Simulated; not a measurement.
# Nb2O6Ca2, PBE +U: a self-consistent calculation at fixed positions

Program: an electronic-structure code (development build), plane waves with its own PAW datasets. The cell is a known structure type with other elements put in, at an estimated volume. It was generated, and needn't be a real material.

## Input

Lengths are in Å, energies in eV and positions fractional. Keys for the starting density, mixing and convergence are left out.

```yaml
crystal:
  lattice:
    - [0.0, 4.09563368, 4.09563368]
    - [4.09563368, 0.0, 4.09563368]
    - [4.09563368, 4.09563368, 0.0]
  atoms:
    - { symbol: Nb, position: [0.0, 0.0, 0.0], spin: 1.0 }
    - { symbol: Nb, position: [0.5, 0.5, 0.5], spin: 1.0 }
    - { symbol: O, position: [0.75, 0.25, 0.25] }
    - { symbol: O, position: [0.25, 0.75, 0.75] }
    - { symbol: O, position: [0.25, 0.75, 0.25] }
    - { symbol: O, position: [0.75, 0.25, 0.75] }
    - { symbol: O, position: [0.25, 0.25, 0.75] }
    - { symbol: O, position: [0.75, 0.75, 0.25] }
    - { symbol: Ca, position: [0.25, 0.25, 0.25] }
    - { symbol: Ca, position: [0.75, 0.75, 0.75] }
kpoints:
  mp_grid: { grid: [4, 4, 4], shift: [0.0, 0.0, 0.0] }
magnetization:
  spin_polarized: true
scf:
  occupations: { method: fermi_dirac }
hamiltonian:
  pseudopotentials: { kind: paw }
  xc: pbe
  hubbard:
    projectors: all-electron-ortho-atomic
    sites: [{ species: Nb, l: d, u_eff: 2.95 }]
basis:
  ecutwfc: 420
```

## Result

- Free energy: -16148.5415 eV per cell, -1614.8541 eV per atom (its zero depends on the PAW datasets)
- Energy extrapolated to zero smearing: -16148.5062 eV per cell
- Valence electrons: 82
- k-points at the start of the run: 8
- Spin: collinear
- Total spin moment of the cell: about 1.8 μB

Electrons near each atom are the smooth valence density's integral over a sphere (radii in Å: Nb 1.40, O 0.95, Ca 1.40). The spheres may overlap, only waves up to 11 Å⁻¹ are summed, and the values aren't ionic charges. The spin moments are the program's own, from other spheres that don't overlap.

| Atom | Electrons | Spin moment, μB |
|---|---|---|
| Nb 1 | 11.79 | 0.48 |
| Nb 2 | 11.79 | 0.48 |
| O 3 | 5.72 | -0.03 |
| O 4 | 5.72 | -0.03 |
| O 5 | 5.72 | -0.03 |
| O 6 | 5.72 | -0.03 |
| O 7 | 5.72 | -0.03 |
| O 8 | 5.72 | -0.03 |
| Ca 9 | 8.25 | 0.02 |
| Ca 10 | 8.25 | 0.02 |

Long-wave Fourier components of the smooth valence density, as the integral over the cell of the density times exp(-iG·r), in electrons:

| h k l | d, Å | Re | Im |
|---|---|---|---|
| 0 1 1 | 4.096 | 14.2 | 0.00 |
| 1 0 1 | 4.096 | 14.2 | 0.00 |
| 1 1 0 | 4.096 | 14.2 | 0.00 |
| 0 1 -1 | 2.896 | 14.8 | 0.00 |
| 1 0 -1 | 2.896 | 14.8 | 0.00 |
| 1 1 2 | 2.896 | 14.8 | 0.00 |
| 1 2 1 | 2.896 | 14.8 | 0.00 |
| 1 -1 0 | 2.896 | 14.8 | 0.00 |
| 2 1 1 | 2.896 | 14.8 | 0.00 |
| 0 0 2 | 2.365 | -21.3 | 0.00 |
| 0 2 0 | 2.365 | -21.3 | 0.00 |
| 2 0 0 | 2.365 | -21.3 | 0.00 |
| 2 2 2 | 2.365 | -21.3 | 0.00 |
| 0 2 2 | 2.048 | 34.0 | 0.00 |

This state isn't known to be the ground state.
